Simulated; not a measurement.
# ErAs, PBE: a self-consistent calculation at fixed positions

Program: an electronic-structure code (development build), plane waves with its own PAW datasets. The cell is a known structure type with other elements put in, then strained and with its atoms displaced. It was generated, and needn't be a real material.

## Input

Lengths are in Å, energies in eV and positions fractional. Keys for the starting density, mixing and convergence are left out.

```yaml
crystal:
  lattice:
    - [0.001376, 2.900833, 2.932045]
    - [2.911963, -0.020005, 2.953427]
    - [2.879812, 2.890063, 0.012146]
  atoms:
    - { symbol: Er, position: [0.022632, 0.984901, 0.020386] }
    - { symbol: As, position: [0.487373, 0.501007, 0.523699] }
kpoints:
  mp_grid: { grid: [5, 5, 5], shift: [0.0, 0.0, 0.5] }
magnetization:
  spin_polarized: false
scf:
  occupations: { method: fermi_dirac }
  lower_state_search: "off"
hamiltonian:
  pseudopotentials: { kind: paw }
  xc: pbe
basis:
  ecutwfc: 420
```

## Result

- Free energy: -16944.7117 eV per cell, -8472.3558 eV per atom (its zero depends on the PAW datasets)
- Energy extrapolated to zero smearing: -16944.4392 eV per cell
- Valence electrons: 37
- k-points at the start of the run: 63
- Spin: not polarised

Electrons near each atom are the smooth valence density's integral over a sphere (radii in Å: Er 1.40, As 1.40). The spheres may overlap, only waves up to 11 Å⁻¹ are summed, and the values aren't ionic charges.

| Atom | Electrons |
|---|---|
| Er 1 | 19.97 |
| As 2 | 14.17 |

Long-wave Fourier components of the smooth valence density, as its integral over the cell times exp(-iG·r), in electrons:

| h k l | d, Å | Re | Im |
|---|---|---|---|
| 0 1 0 | 3.391 | 4.62 | 1.56 |
| 1 1 1 | 3.360 | 4.47 | -1.89 |
| 1 0 0 | 3.358 | 4.55 | -3.08 |
| 0 0 1 | 3.341 | 4.65 | -0.37 |
| 1 1 0 | 2.937 | 24.2 | 0.05 |
| 1 0 1 | 2.905 | 23.5 | -4.47 |
| 0 1 1 | 2.895 | 23.9 | -2.00 |
| 1 2 1 | 2.074 | 18.0 | -1.46 |
| 0 1 -1 | 2.068 | 17.7 | 3.40 |
| 2 1 1 | 2.062 | 17.4 | -3.29 |
| 1 -1 0 | 2.062 | 17.6 | -1.86 |
| 1 0 -1 | 2.050 | 17.6 | 1.50 |
| 1 1 2 | 2.040 | 17.1 | -4.75 |
| 1 2 0 | 1.776 | 2.61 | 0.02 |

This state isn't known to be the ground state.
